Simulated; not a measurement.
# ErH4, r2SCAN: a self-consistent calculation at fixed positions

Program: an electronic-structure code (development build), plane waves with its own PAW datasets. The system is an isolated atom, molecule or cluster in a periodic box.

## Input

Lengths are in Å, energies in eV and positions fractional. Keys for the starting density, mixing and convergence are left out.

```yaml
crystal:
  lattice:
    - [13.869478, 0.0, 0.0]
    - [0.0, 14.350349, 0.0]
    - [0.0, 0.0, 14.359954]
  atoms:
    - { symbol: Er, position: [0.545757642, 0.47639741, 0.473984935], spin: 3 }
    - { symbol: H, position: [0.601388849, 0.385253954, 0.384996275] }
    - { symbol: H, position: [0.586330169, 0.614746046, 0.444665547] }
    - { symbol: H, position: [0.587830849, 0.442779985, 0.615003725] }
    - { symbol: H, position: [0.398611151, 0.465533051, 0.466012441] }
kpoints:
  mp_grid: { grid: [1, 1, 1], shift: [0.0, 0.0, 0.0] }
magnetization:
  spin_polarized: true
scf:
  occupations: { method: fermi_dirac }
hamiltonian:
  pseudopotentials: { kind: paw }
  xc: r2scan
basis:
  ecutwfc: 500
```

## Result

- Free energy: -12159.1823 eV per cell, -2431.8365 eV per atom (its zero depends on the PAW datasets)
- Energy extrapolated to zero smearing: -12159.0900 eV per cell
- Valence electrons: 26
- k-points at the start of the run: 1
- Spin: collinear
- Total spin moment of the cell: about 4.0 μB

Electrons near each atom are the smooth valence density's integral over a sphere (radii in Å: Er 1.40, H 0.66). The spheres may overlap, only waves up to 11 Å⁻¹ are summed, and the values aren't ionic charges. The spin moments are the program's own, from other spheres that don't overlap.

| Atom | Electrons | Spin moment, μB |
|---|---|---|
| Er 1 | 19.72 | 2.92 |
| H 2 | 0.64 | 0.12 |
| H 3 | 0.60 | 0.20 |
| H 4 | 0.58 | 0.25 |
| H 5 | 0.61 | 0.15 |

Long-wave Fourier components of the smooth valence density, as its integral over the cell times exp(-iG·r), in electrons:

| h k l | d, Å | Re | Im |
|---|---|---|---|
| 0 0 1 | 14.360 | -24.5 | -4.06 |
| 0 1 0 | 14.350 | -24.5 | -3.75 |
| 1 0 0 | 13.870 | -23.7 | 7.08 |
| 0 1 1 | 10.151 | 22.6 | 7.04 |
| 0 1 -1 | 10.151 | 23.7 | -0.32 |
| 1 0 1 | 9.976 | 23.5 | -2.82 |
| 1 0 -1 | 9.976 | 21.4 | -10.2 |
| 1 1 0 | 9.973 | 23.4 | -3.13 |
| 1 -1 0 | 9.973 | 21.5 | -9.89 |
| 1 1 1 | 8.191 | -22.5 | -0.56 |
| 1 1 -1 | 8.191 | -21.7 | 6.46 |
| 1 -1 1 | 8.191 | -21.8 | 5.87 |
| 1 -1 -1 | 8.191 | -19.1 | 12.3 |
| 0 0 2 | 7.180 | 20.6 | 7.49 |

This state isn't known to be the ground state.
